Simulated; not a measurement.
# TlAlF4, PBE: a self-consistent calculation at fixed positions

Program: an electronic-structure code (development build), plane waves with its own PAW datasets. The cell is strained, with displaced atoms. It was generated, and needn't be a real material.

## Input

Lengths are in Å, energies in eV and positions fractional. Keys for the starting density, mixing and convergence are left out.

```yaml
crystal:
  lattice:
    - [3.68973, 0.035711, 0.077874]
    - [0.035711, 3.523293, 0.067665]
    - [0.137026, 0.119062, 6.281394]
  atoms:
    - { symbol: Tl, position: [0.500914, 0.501849, 0.496411] }
    - { symbol: Al, position: [0.99937, 0.000631, 3.3e-05] }
    - { symbol: F, position: [0.49558, 0.995034, 0.995527] }
    - { symbol: F, position: [0.006889, 0.493101, 0.999664] }
    - { symbol: F, position: [0.001361, 0.004008, 0.271916] }
    - { symbol: F, position: [0.00479, 0.999102, 0.724085] }
kpoints:
  mp_grid: { grid: [5, 5, 3], shift: [0.5, 0.0, 0.5] }
magnetization:
  spin_polarized: false
scf:
  occupations: { method: fermi_dirac }
  lower_state_search: "off"
hamiltonian:
  pseudopotentials: { kind: paw }
  xc: pbe
basis:
  ecutwfc: 420
```

## Result

- Free energy: -15221.5501 eV per cell, -2536.9250 eV per atom (its zero depends on the PAW datasets)
- Energy extrapolated to zero smearing: -15221.5501 eV per cell
- Valence electrons: 44
- k-points at the start of the run: 38
- Spin: not polarised

Electrons near each atom are the smooth valence density's integral over a sphere (radii in Å: Tl 1.40, Al 1.40, F 0.96). The spheres may overlap, only waves up to 11 Å⁻¹ are summed, and the values aren't ionic charges.

| Atom | Electrons |
|---|---|
| Tl 1 | 11.10 |
| Al 2 | 5.33 |
| F 3 | 6.82 |
| F 4 | 6.86 |
| F 5 | 6.78 |
| F 6 | 6.77 |

Long-wave Fourier components of the smooth valence density, as its integral over the cell times exp(-iG·r), in electrons:

| h k l | d, Å | Re | Im |
|---|---|---|---|
| 0 0 1 | 6.274 | 2.34 | -0.06 |
| 1 0 0 | 3.687 | 4.56 | -0.61 |
| 0 1 0 | 3.521 | 4.58 | -0.10 |
| 1 0 1 | 3.239 | 6.40 | -0.42 |
| 0 0 2 | 3.137 | 8.16 | 0.40 |
| 1 0 -1 | 3.121 | 5.86 | -0.41 |
| 0 1 1 | 3.121 | 5.81 | 0.14 |
| 0 1 -1 | 3.022 | 5.90 | -0.43 |
| 1 1 0 | 2.570 | 5.96 | -0.70 |
| 1 -1 0 | 2.523 | 5.81 | 0.39 |
| 1 0 2 | 2.441 | -14.6 | -0.87 |
| 1 1 1 | 2.427 | -16.3 | -0.45 |
| 0 1 2 | 2.387 | -14.3 | -0.14 |
| 1 -1 1 | 2.342 | -15.5 | 0.13 |

This state isn't known to be the ground state.
